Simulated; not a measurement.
# IrMn3N, RPBE: a self-consistent calculation at fixed positions

Program: an electronic-structure code (development build), plane waves with its own PAW datasets. The cell is disordered. It was generated, and needn't be a real material.

## Input

Lengths are in Å, energies in eV and positions fractional. Keys for the starting density, mixing and convergence are left out.

```yaml
crystal:
  lattice:
    - [4.530384, 0.015728, 0.021773]
    - [-0.045779, 4.074333, -0.306146]
    - [0.275399, 0.237259, 3.632668]
  atoms:
    - { symbol: Ir, position: [0.865433, 0.665771, 0.757636] }
    - { symbol: Mn, position: [0.389288, 0.646827, 0.502828] }
    - { symbol: Mn, position: [0.24458, 0.035154, 0.025503] }
    - { symbol: Mn, position: [0.711358, 0.15189, 0.396282] }
    - { symbol: "N", position: [0.059359, 0.480151, 0.198182] }
kpoints:
  mp_grid: { grid: [4, 5, 5], shift: [0.5, 0.5, 0.5] }
magnetization:
  spin_polarized: false
scf:
  occupations: { method: gaussian, width: 0.063 }
  lower_state_search: "off"
hamiltonian:
  pseudopotentials: { kind: paw }
  xc: rpbe
basis:
  ecutwfc: 420
```

## Result

- Free energy: -24040.8874 eV per cell, -4808.1775 eV per atom (its zero depends on the PAW datasets)
- Energy extrapolated to zero smearing: -24040.8778 eV per cell
- Valence electrons: 67
- k-points at the start of the run: 50
- Spin: not polarised

Electrons near each atom are the smooth valence density's integral over a sphere (radii in Å: Ir 1.40, Mn 1.40, N 1.02). The spheres may overlap, only waves up to 11 Å⁻¹ are summed, and the values aren't ionic charges.

| Atom | Electrons |
|---|---|
| Ir 1 | 16.12 |
| Mn 2 | 14.89 |
| Mn 3 | 14.51 |
| Mn 4 | 14.57 |
| N 5 | 4.81 |

Long-wave Fourier components of the smooth valence density, as its integral over the cell times exp(-iG·r), in electrons:

| h k l | d, Å | Re | Im |
|---|---|---|---|
| 1 0 0 | 4.516 | 0.32 | -0.02 |
| 0 1 0 | 4.086 | 1.32 | 7.48 |
| 0 0 1 | 3.639 | -7.62 | -0.52 |
| 1 -1 0 | 3.041 | -7.42 | -3.79 |
| 1 1 0 | 3.019 | 2.08 | -1.94 |
| 1 0 1 | 2.952 | 7.53 | -6.61 |
| 0 1 -1 | 2.731 | 23.0 | 3.38 |
| 1 0 -1 | 2.728 | 14.4 | -15.4 |
| 0 1 1 | 2.704 | -3.78 | -9.94 |
| 1 -1 1 | 2.407 | 17.5 | -10.6 |
| 1 1 1 | 2.378 | -14.0 | -19.4 |
| 1 1 -1 | 2.272 | -17.0 | -3.58 |
| 1 -1 -1 | 2.266 | -0.08 | -27.3 |
| 2 0 0 | 2.258 | -13.3 | 8.95 |

This state isn't known to be the ground state.
